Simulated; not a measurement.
# V2Rb2Br6, a composed functional: a self-consistent calculation at fixed positions

Program: an electronic-structure code (development build), plane waves with its own PAW datasets. The cell is a slab in vacuum. It was generated, and needn't be a real material.

## Input

Lengths are in Å, energies in eV and positions fractional. Keys for the starting density, mixing and convergence are left out.

```yaml
crystal:
  lattice:
    - [7.55957, 0.0, 0.0]
    - [-4.011734, 6.330347, 0.0]
    - [0.0, 0.0, 21.71035317]
  atoms:
    - { symbol: V, position: [0.00181, 0.995815, 0.39151827] }
    - { symbol: V, position: [0.022649, 0.039383, 0.53154175] }
    - { symbol: Rb, position: [0.323773, 0.653053, 0.60267956] }
    - { symbol: Rb, position: [0.692868, 0.369842, 0.4635686] }
    - { symbol: Br, position: [0.180178, 0.348334, 0.46410793] }
    - { symbol: Br, position: [0.886691, 0.201925, 0.60771883] }
    - { symbol: Br, position: [0.648694, 0.817867, 0.4700371] }
    - { symbol: Br, position: [0.863921, 0.666676, 0.60848173] }
    - { symbol: Br, position: [0.187516, 0.854001, 0.46862092] }
    - { symbol: Br, position: [0.358738, 0.176233, 0.6080781] }
kpoints:
  mp_grid: { grid: [3, 3, 1], shift: [0.0, 0.5, 0.0] }
magnetization:
  spin_polarized: false
scf:
  occupations: { method: fermi_dirac, width: 0.0262 }
  lower_state_search: "off"
hamiltonian:
  pseudopotentials: { kind: paw }
  xc:
    exchange: { pbe: { weight: 1.0, kappa: 0.457, mu: 0.2004 } }
    correlation: lyp
efield:
  axis: 3
  dipole_correction: true
basis:
  ecutwfc: 420
```

## Result

- Free energy: -28899.3329 eV per cell, -2889.9333 eV per atom (its zero depends on the PAW datasets)
- Energy extrapolated to zero smearing: -28899.2936 eV per cell
- Valence electrons: 86
- k-points at the start of the run: 5
- Spin: not polarised

Electrons near each atom are the smooth valence density's integral over a sphere (radii in Å: V 1.40, Rb 1.40, Br 1.40). The spheres may overlap, only waves up to 11 Å⁻¹ are summed, and the values aren't ionic charges.

| Atom | Electrons |
|---|---|
| V 1 | 11.66 |
| V 2 | 11.82 |
| Rb 3 | 7.42 |
| Rb 4 | 7.41 |
| Br 5 | 6.11 |
| Br 6 | 6.03 |
| Br 7 | 6.03 |
| Br 8 | 5.99 |
| Br 9 | 6.05 |
| Br 10 | 5.99 |

Long-wave Fourier components of the smooth valence density, as the integral over the cell of the density times exp(-iG·r), in electrons:

| h k l | d, Å | Re | Im |
|---|---|---|---|
| 0 0 1 | 21.710 | -74.5 | 6.69 |
| 0 0 2 | 10.855 | 46.0 | -8.62 |
| 0 0 3 | 7.237 | -14.2 | 4.31 |
| 1 -1 0 | 6.595 | 21.1 | 0.14 |
| 1 0 0 | 6.385 | 22.8 | -3.69 |
| 0 1 0 | 6.330 | 17.5 | -2.39 |
| 1 -1 1 | 6.310 | -19.4 | -5.79 |
| 1 -1 -1 | 6.310 | -17.4 | 5.28 |
| 1 0 1 | 6.126 | -17.7 | -0.56 |
| 1 0 -1 | 6.126 | -21.3 | 6.82 |
| 0 1 1 | 6.077 | -14.7 | -3.53 |
| 0 1 -1 | 6.077 | -15.7 | 7.99 |
| 1 -1 2 | 5.636 | 13.6 | 8.02 |
| 1 -1 -2 | 5.636 | 9.51 | -7.16 |

This state isn't known to be the ground state.
